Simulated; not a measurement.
# Co2Fe4O8, r2SCAN: a self-consistent calculation at fixed positions

Program: an electronic-structure code (development build), plane waves with its own PAW datasets. The cell is a known structure type with other elements put in, at an estimated volume. It was generated, and needn't be a real material.

## Input

Lengths are in Å, energies in eV and positions fractional. Keys for the starting density, mixing and convergence are left out.

```yaml
crystal:
  lattice:
    - [0.0, 4.06151386, 4.06151386]
    - [4.06151386, 0.0, 4.06151386]
    - [4.06151386, 4.06151386, 0.0]
  atoms:
    - { symbol: Co, position: [0.0, 0.0, 0.0] }
    - { symbol: Co, position: [0.25, 0.25, 0.25] }
    - { symbol: Fe, position: [0.625, 0.625, 0.625] }
    - { symbol: Fe, position: [0.125, 0.625, 0.625] }
    - { symbol: Fe, position: [0.625, 0.625, 0.125] }
    - { symbol: Fe, position: [0.625, 0.125, 0.625] }
    - { symbol: O, position: [0.389, 0.389, 0.389] }
    - { symbol: O, position: [0.417, 0.861, 0.861] }
    - { symbol: O, position: [0.389, 0.389, 0.833] }
    - { symbol: O, position: [0.861, 0.417, 0.861] }
    - { symbol: O, position: [0.833, 0.389, 0.389] }
    - { symbol: O, position: [0.861, 0.861, 0.861] }
    - { symbol: O, position: [0.389, 0.833, 0.389] }
    - { symbol: O, position: [0.861, 0.861, 0.417] }
kpoints:
  mp_grid: { grid: [4, 4, 4], shift: [0.0, 0.0, 0.0] }
magnetization:
  spin_polarized: false
scf:
  occupations: { method: fermi_dirac }
  lower_state_search: "off"
hamiltonian:
  pseudopotentials: { kind: paw }
  xc: r2scan
basis:
  ecutwfc: 500
```

## Result

- Free energy: -32749.0907 eV per cell, -2339.2208 eV per atom (its zero depends on the PAW datasets)
- Energy extrapolated to zero smearing: -32748.8456 eV per cell
- Valence electrons: 146
- k-points at the start of the run: 8
- Spin: not polarised

Electrons near each atom are the smooth valence density's integral over a sphere (radii in Å: Co 1.39, Fe 1.40, O 0.95). The spheres may overlap, only waves up to 11 Å⁻¹ are summed, and the values aren't ionic charges.

| Atom | Electrons |
|---|---|
| Co 1 | 16.82 |
| Co 2 | 16.82 |
| Fe 3 | 16.87 |
| Fe 4 | 16.87 |
| Fe 5 | 16.87 |
| Fe 6 | 16.87 |
| O 7 | 5.76 |
| O 8 | 5.76 |
| O 9 | 5.76 |
| O 10 | 5.76 |
| O 11 | 5.76 |
| O 12 | 5.76 |
| O 13 | 5.76 |
| O 14 | 5.76 |

Long-wave Fourier components of the smooth valence density, as its integral over the cell times exp(-iG·r), in electrons:

| h k l | d, Å | Re | Im |
|---|---|---|---|
| 0 0 1 | 4.690 | -8.52 | 8.52 |
| 0 1 0 | 4.690 | -8.52 | 8.52 |
| 1 0 0 | 4.690 | -8.52 | 8.52 |
| 1 1 1 | 4.690 | -8.52 | -8.52 |
| 0 1 -1 | 2.872 | 25.4 | 0.00 |
| 1 0 -1 | 2.872 | 25.4 | 0.00 |
| 1 1 2 | 2.872 | 25.4 | 0.00 |
| 1 2 1 | 2.872 | 25.4 | 0.00 |
| 1 -1 0 | 2.872 | 25.4 | 0.00 |
| 2 1 1 | 2.872 | 25.4 | 0.00 |
| 0 1 2 | 2.449 | 24.3 | 24.3 |
| 0 2 1 | 2.449 | 24.3 | 24.3 |
| 1 0 2 | 2.449 | 24.3 | 24.3 |
| 1 1 -1 | 2.449 | 24.3 | -24.3 |

This state isn't known to be the ground state.
